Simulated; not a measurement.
# Fe6Ga6Sc, r2SCAN: a self-consistent calculation at fixed positions

Program: an electronic-structure code (development build), plane waves with its own PAW datasets. The cell is a slab in vacuum. It was generated, and needn't be a real material.

## Input

Lengths are in Å, energies in eV and positions fractional. Keys for the starting density, mixing and convergence are left out.

```yaml
crystal:
  lattice:
    - [4.934985, 0.0, 0.0]
    - [0.002964, -8.491966, 0.0]
    - [0.0, 0.0, 14.202911]
  atoms:
    - { symbol: Fe, position: [0.983455, 0.551914, 0.113712] }
    - { symbol: Fe, position: [0.397976, 0.088568, 0.101614] }
    - { symbol: Ga, position: [0.949905, 0.402738, 0.240803] }
    - { symbol: Ga, position: [0.874241, 0.736073, 0.247909] }
    - { symbol: Ga, position: [0.948887, 0.074959, 0.158377] }
    - { symbol: Ga, position: [0.394531, 0.582606, 0.04857] }
    - { symbol: Sc, position: [0.383748, 0.593356, 0.24958] }
    - { symbol: Ga, position: [0.392162, 0.9236, 0.240766] }
    - { symbol: Ga, position: [0.402904, 0.265572, 0.228648] }
    - { symbol: Fe, position: [0.136544, 0.317799, 0.088598] }
    - { symbol: Fe, position: [0.670165, 0.339665, 0.092137] }
    - { symbol: Fe, position: [0.707478, 0.831485, 0.092767] }
    - { symbol: Fe, position: [0.190481, 0.835104, 0.093072] }
kpoints:
  mp_grid: { grid: [4, 2, 1], shift: [0.5, 0.5, 0.0] }
magnetization:
  spin_polarized: false
scf:
  occupations: { method: fermi_dirac }
  lower_state_search: "off"
hamiltonian:
  pseudopotentials: { kind: paw }
  xc: r2scan
basis:
  ecutwfc: 500
```

## Result

- Free energy: -51784.5731 eV per cell, -3983.4287 eV per atom (its zero depends on the PAW datasets)
- Energy extrapolated to zero smearing: -51784.2635 eV per cell
- Valence electrons: 185
- k-points at the start of the run: 4
- Spin: not polarised

Electrons near each atom are the smooth valence density's integral over a sphere (radii in Å: Fe 1.40, Ga 1.40, Sc 1.40). The spheres may overlap, only waves up to 11 Å⁻¹ are summed, and the values aren't ionic charges.

| Atom | Electrons |
|---|---|
| Fe 1 | 16.24 |
| Fe 2 | 15.93 |
| Ga 3 | 12.34 |
| Ga 4 | 12.07 |
| Ga 5 | 12.17 |
| Ga 6 | 12.20 |
| Sc 7 | 9.49 |
| Ga 8 | 12.05 |
| Ga 9 | 12.25 |
| Fe 10 | 16.13 |
| Fe 11 | 15.80 |
| Fe 12 | 15.59 |
| Fe 13 | 15.80 |

Long-wave Fourier components of the smooth valence density, as its integral over the cell times exp(-iG·r), in electrons:

| h k l | d, Å | Re | Im |
|---|---|---|---|
| 0 0 1 | 14.203 | 99.8 | -130 |
| 0 1 0 | 8.492 | -10.2 | 1.15 |
| 0 1 1 | 7.288 | -4.31 | 2.76 |
| 0 1 -1 | 7.288 | -4.29 | -6.82 |
| 0 0 2 | 7.101 | -21.3 | -108 |
| 0 1 2 | 5.448 | -8.78 | -2.06 |
| 0 1 -2 | 5.448 | 5.01 | 2.39 |
| 1 0 0 | 4.935 | 2.69 | -15.8 |
| 0 0 3 | 4.734 | -34.0 | -38.5 |
| 1 0 1 | 4.662 | -8.16 | -14.4 |
| 1 0 -1 | 4.662 | 10.5 | -4.53 |
| 1 1 0 | 4.268 | -21.0 | -2.78 |
| 1 -1 0 | 4.266 | -10.1 | -8.96 |
| 0 2 0 | 4.246 | -7.92 | 19.2 |

This state isn't known to be the ground state.
